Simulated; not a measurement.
# Os2Si2Ce, r2SCAN: a self-consistent calculation at fixed positions

Program: an electronic-structure code (development build), plane waves with its own PAW datasets. The cell is a known structure type with other elements put in, at an estimated volume. It was generated, and needn't be a real material.

## Input

Lengths are in Å, energies in eV and positions fractional. Keys for the starting density, mixing and convergence are left out.

```yaml
crystal:
  lattice:
    - [0.0, 4.155796, 0.0]
    - [4.155796, 0.0, 0.0]
    - [2.077898, 2.077898, -4.978098]
  atoms:
    - { symbol: Os, position: [0.75, 0.25, 0.5] }
    - { symbol: Os, position: [0.25, 0.75, 0.5] }
    - { symbol: Si, position: [0.375, 0.375, 0.25] }
    - { symbol: Si, position: [0.625, 0.625, 0.75] }
    - { symbol: Ce, position: [0.0, 0.0, 0.0] }
kpoints:
  mp_grid: { grid: [5, 5, 4], shift: [0.5, 0.5, 0.5] }
magnetization:
  spin_polarized: false
scf:
  occupations: { method: fermi_dirac }
  lower_state_search: standard
hamiltonian:
  pseudopotentials: { kind: paw }
  xc: r2scan
basis:
  ecutwfc: 500
```

## Result

- Free energy: -30666.9082 eV per cell, -6133.3816 eV per atom (its zero depends on the PAW datasets)
- Energy extrapolated to zero smearing: -30666.8232 eV per cell
- Valence electrons: 52
- k-points at the start of the run: 30
- Spin: not polarised

Electrons near each atom are the smooth valence density's integral over a sphere (radii in Å: Os 1.40, Si 1.40, Ce 1.40). The spheres may overlap, only waves up to 11 Å⁻¹ are summed, and the values aren't ionic charges.

| Atom | Electrons |
|---|---|
| Os 1 | 15.11 |
| Os 2 | 15.11 |
| Si 3 | 4.03 |
| Si 4 | 4.03 |
| Ce 5 | 9.30 |

Long-wave Fourier components of the smooth valence density, as its integral over the cell times exp(-iG·r), in electrons:

| h k l | d, Å | Re | Im |
|---|---|---|---|
| 0 0 1 | 4.978 | -17.7 | 0.00 |
| 0 1 0 | 3.835 | 3.81 | 0.00 |
| 0 1 1 | 3.835 | 3.81 | 0.00 |
| 1 0 0 | 3.835 | 3.81 | 0.00 |
| 1 0 1 | 3.835 | 3.81 | 0.00 |
| 1 1 1 | 2.939 | -11.5 | 0.00 |
| 1 -1 0 | 2.939 | -11.5 | 0.00 |
| 0 1 2 | 2.593 | 4.29 | 0.00 |
| 0 1 -1 | 2.593 | 4.29 | 0.00 |
| 1 0 2 | 2.593 | 4.29 | 0.00 |
| 1 0 -1 | 2.593 | 4.29 | 0.00 |
| 1 1 0 | 2.531 | 18.0 | 0.00 |
| 1 1 2 | 2.531 | 18.0 | 0.00 |
| 1 -1 1 | 2.531 | 18.0 | 0.00 |

This state isn't known to be the ground state.
